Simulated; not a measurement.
# Co4Ti2YbGa2, a composed functional: a self-consistent calculation at fixed positions

Program: an electronic-structure code (development build), plane waves with its own PAW datasets. The cell is a stack of two films. It was generated, and needn't be a real material.

## Input

Lengths are in Å, energies in eV and positions fractional. Keys for the starting density, mixing and convergence are left out.

```yaml
crystal:
  lattice:
    - [4.334336, -0.034811, -0.0119]
    - [2.197315, -3.707439, -0.050884]
    - [-0.025166, 0.109721, 8.987834]
  atoms:
    - { symbol: Co, position: [0.461672, 0.03509, 0.413378] }
    - { symbol: Co, position: [0.340169, 0.884878, 0.181092] }
    - { symbol: Co, position: [0.936379, 0.070696, 0.42605] }
    - { symbol: Co, position: [0.452617, 0.532903, 0.424541] }
    - { symbol: Ti, position: [0.614057, 0.250361, 0.11024] }
    - { symbol: Ti, position: [0.931878, 0.56061, 0.254218] }
    - { symbol: Yb, position: [0.929422, 0.512406, 0.667503] }
    - { symbol: Ga, position: [0.602808, 0.165161, 0.839478] }
    - { symbol: Ga, position: [0.272649, 0.829945, 0.835463] }
kpoints:
  mp_grid: { grid: [5, 5, 2], shift: [0.0, 0.0, 0.0] }
magnetization:
  spin_polarized: false
scf:
  occupations: { method: fermi_dirac }
  lower_state_search: "off"
hamiltonian:
  pseudopotentials: { kind: paw }
  xc: { exchange: pbe, correlation: lda }
basis:
  ecutwfc: 420
```

## Result

- Free energy: -47175.8154 eV per cell, -5241.7573 eV per atom (its zero depends on the PAW datasets)
- Energy extrapolated to zero smearing: -47175.5841 eV per cell
- Valence electrons: 142
- k-points at the start of the run: 26
- Spin: not polarised

Electrons near each atom are the smooth valence density's integral over a sphere (radii in Å: Co 1.39, Ti 1.40, Yb 1.40, Ga 1.40). The spheres may overlap, only waves up to 11 Å⁻¹ are summed, and the values aren't ionic charges.

| Atom | Electrons |
|---|---|
| Co 1 | 17.56 |
| Co 2 | 17.09 |
| Co 3 | 17.56 |
| Co 4 | 17.60 |
| Ti 5 | 11.00 |
| Ti 6 | 11.23 |
| Yb 7 | 22.15 |
| Ga 8 | 12.46 |
| Ga 9 | 12.27 |

Long-wave Fourier components of the smooth valence density, as its integral over the cell times exp(-iG·r), in electrons:

| h k l | d, Å | Re | Im |
|---|---|---|---|
| 0 0 1 | 8.986 | -26.3 | -15.7 |
| 0 0 2 | 4.493 | -12.9 | 19.2 |
| 1 1 0 | 3.763 | 5.16 | -10.0 |
| 1 0 0 | 3.711 | -13.1 | -0.62 |
| 0 1 0 | 3.689 | 6.75 | -0.68 |
| 1 1 -1 | 3.492 | 11.8 | 13.3 |
| 1 1 1 | 3.450 | -0.65 | -4.99 |
| 0 1 -1 | 3.442 | 6.21 | 16.9 |
| 1 0 1 | 3.439 | -17.2 | 11.5 |
| 1 0 -1 | 3.421 | -1.25 | -21.1 |
| 0 1 1 | 3.384 | 9.48 | -12.9 |
| 0 0 3 | 2.995 | -20.1 | -32.1 |
| 1 1 -2 | 2.909 | 32.1 | -11.5 |
| 0 1 -2 | 2.886 | 4.99 | -37.3 |

This state isn't known to be the ground state.
